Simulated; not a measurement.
# Er3BO3, PBE: a self-consistent calculation at fixed positions

Program: an electronic-structure code (development build), plane waves with its own PAW datasets. The cell is a known structure type with other elements put in, then strained and with its atoms displaced. It was generated, and needn't be a real material.

## Input

Lengths are in Å, energies in eV and positions fractional. Keys for the starting density, mixing and convergence are left out.

```yaml
crystal:
  lattice:
    - [5.268398, 3.008344, 1.180585]
    - [-5.323821, 3.099044, 1.19398]
    - [0.050837, -6.134329, 1.255411]
  atoms:
    - { symbol: Er, position: [0.490978, 0.48673, 0.984236] }
    - { symbol: Er, position: [0.977989, 0.490561, 0.476586] }
    - { symbol: Er, position: [0.483269, 0.007077, 0.490005] }
    - { symbol: B, position: [0.038737, 0.043426, 0.03187] }
    - { symbol: O, position: [0.842626, 0.142368, 0.99265] }
    - { symbol: O, position: [0.009499, 0.870369, 0.128732] }
    - { symbol: O, position: [0.123475, 0.988771, 0.849475] }
kpoints:
  mp_grid: { grid: [5, 5, 5], shift: [0.0, 0.5, 0.5] }
magnetization:
  spin_polarized: false
scf:
  occupations: { method: fermi_dirac }
  lower_state_search: "off"
hamiltonian:
  pseudopotentials: { kind: paw }
  xc: pbe
basis:
  ecutwfc: 420
```

## Result

- Free energy: -38121.6346 eV per cell, -5445.9478 eV per atom (its zero depends on the PAW datasets)
- Energy extrapolated to zero smearing: -38120.8720 eV per cell
- Valence electrons: 87
- k-points at the start of the run: 63
- Spin: not polarised

Electrons near each atom are the smooth valence density's integral over a sphere (radii in Å: Er 1.40, B 1.15, O 0.95). The spheres may overlap, only waves up to 11 Å⁻¹ are summed, and the values aren't ionic charges.

| Atom | Electrons |
|---|---|
| Er 1 | 20.13 |
| Er 2 | 20.18 |
| Er 3 | 20.19 |
| B 4 | 4.24 |
| O 5 | 5.72 |
| O 6 | 5.82 |
| O 7 | 5.83 |

Long-wave Fourier components of the smooth valence density, as its integral over the cell times exp(-iG·r), in electrons:

| h k l | d, Å | Re | Im |
|---|---|---|---|
| 0 1 -1 | 5.341 | -10.2 | -2.61 |
| 1 -1 0 | 5.295 | -11.0 | -7.75 |
| 1 0 -1 | 5.263 | -10.3 | 4.36 |
| 0 0 1 | 3.393 | -3.17 | -1.36 |
| 0 1 0 | 3.373 | -3.04 | -3.21 |
| 1 0 0 | 3.361 | -3.35 | -0.34 |
| 1 -2 1 | 3.082 | -17.1 | 0.45 |
| 1 1 -2 | 3.062 | -15.9 | 2.18 |
| 2 -1 -1 | 3.036 | -16.6 | -2.38 |
| 1 -1 1 | 2.862 | 45.2 | 7.20 |
| 1 -1 -1 | 2.852 | 45.6 | -1.62 |
| 1 1 -1 | 2.827 | 47.2 | 1.15 |
| 0 2 -2 | 2.671 | 34.6 | -14.3 |
| 2 -2 0 | 2.648 | 35.7 | -5.27 |

This state isn't known to be the ground state.
